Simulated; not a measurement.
# Ir2O4, PBE +U with spin-orbit coupling: a self-consistent calculation at fixed positions

Program: an electronic-structure code (development build), plane waves with its own PAW datasets. The cell is a known structure type with other elements put in, at an estimated volume. It was generated, and needn't be a real material.

## Input

Lengths are in Å, energies in eV and positions fractional. Keys for the starting density, mixing and convergence are left out.

```yaml
crystal:
  lattice:
    - [4.65525943, 0.0, 0.0]
    - [0.0, 4.65525943, 0.0]
    - [0.0, 0.0, 3.06014259]
  atoms:
    - { symbol: Ir, position: [0.0, 0.0, 0.0] }
    - { symbol: Ir, position: [0.5, 0.5, 0.5] }
    - { symbol: O, position: [0.304, 0.304, 0.0] }
    - { symbol: O, position: [0.696, 0.696, 0.0] }
    - { symbol: O, position: [0.804, 0.196, 0.5] }
    - { symbol: O, position: [0.196, 0.804, 0.5] }
kpoints:
  mp_grid: { grid: [4, 4, 6], shift: [0.5, 0.5, 0.5] }
magnetization:
  noncollinear: true
  spin_orbit: true
scf:
  occupations: { method: fermi_dirac }
hamiltonian:
  pseudopotentials: { kind: paw_fr }
  xc: pbe
  hubbard:
    projectors: all-electron-ortho-atomic
    sites: [{ species: Ir, l: d, u_eff: 3.84 }]
basis:
  ecutwfc: 420
```

## Result

- Free energy: -26193.4274 eV per cell, -4365.5712 eV per atom (its zero depends on the PAW datasets)
- Energy extrapolated to zero smearing: -26193.3821 eV per cell
- Valence electrons: 58
- k-points at the start of the run: 9
- Spin: spinor wavefunctions, with every site's spin moment under 0.01 μB

Electrons near each atom are the smooth valence density's integral over a sphere (radii in Å: Ir 1.40, O 0.95). The spheres may overlap, only waves up to 11 Å⁻¹ are summed, and the values aren't ionic charges.

| Atom | Electrons |
|---|---|
| Ir 1 | 16.45 |
| Ir 2 | 16.45 |
| O 3 | 5.74 |
| O 4 | 5.74 |
| O 5 | 5.74 |
| O 6 | 5.74 |

Eigenvalues of the Hubbard occupation matrices (spin and orbital together):

- Ir 1 5d: 0.40 0.40 0.41 0.41 0.80 0.80 0.95 0.95 0.98 0.98
- Ir 2 5d: 0.40 0.40 0.41 0.41 0.80 0.80 0.95 0.95 0.98 0.98

Long-wave Fourier components of the smooth valence density, as its integral over the cell times exp(-iG·r), in electrons:

| h k l | d, Å | Re | Im |
|---|---|---|---|
| 1 1 0 | 3.292 | 23.2 | 0.00 |
| 1 -1 0 | 3.292 | 23.2 | 0.00 |
| 0 1 1 | 2.557 | 11.3 | 0.00 |
| 0 1 -1 | 2.557 | 11.3 | 0.00 |
| 1 0 1 | 2.557 | 11.3 | 0.00 |
| 1 0 -1 | 2.557 | 11.3 | 0.00 |
| 0 2 0 | 2.328 | 3.55 | 0.00 |
| 2 0 0 | 2.328 | 3.55 | 0.00 |
| 1 1 1 | 2.241 | -12.2 | 0.00 |
| 1 1 -1 | 2.241 | -12.2 | 0.00 |
| 1 -1 1 | 2.241 | 12.2 | 0.00 |
| 1 -1 -1 | 2.241 | 12.2 | 0.00 |
| 1 2 0 | 2.082 | 7.50 | 0.00 |
| 1 -2 0 | 2.082 | -7.50 | 0.00 |

A later search on this cell and these settings reached a state 2.3 meV per atom lower, so the state above isn't the ground state.
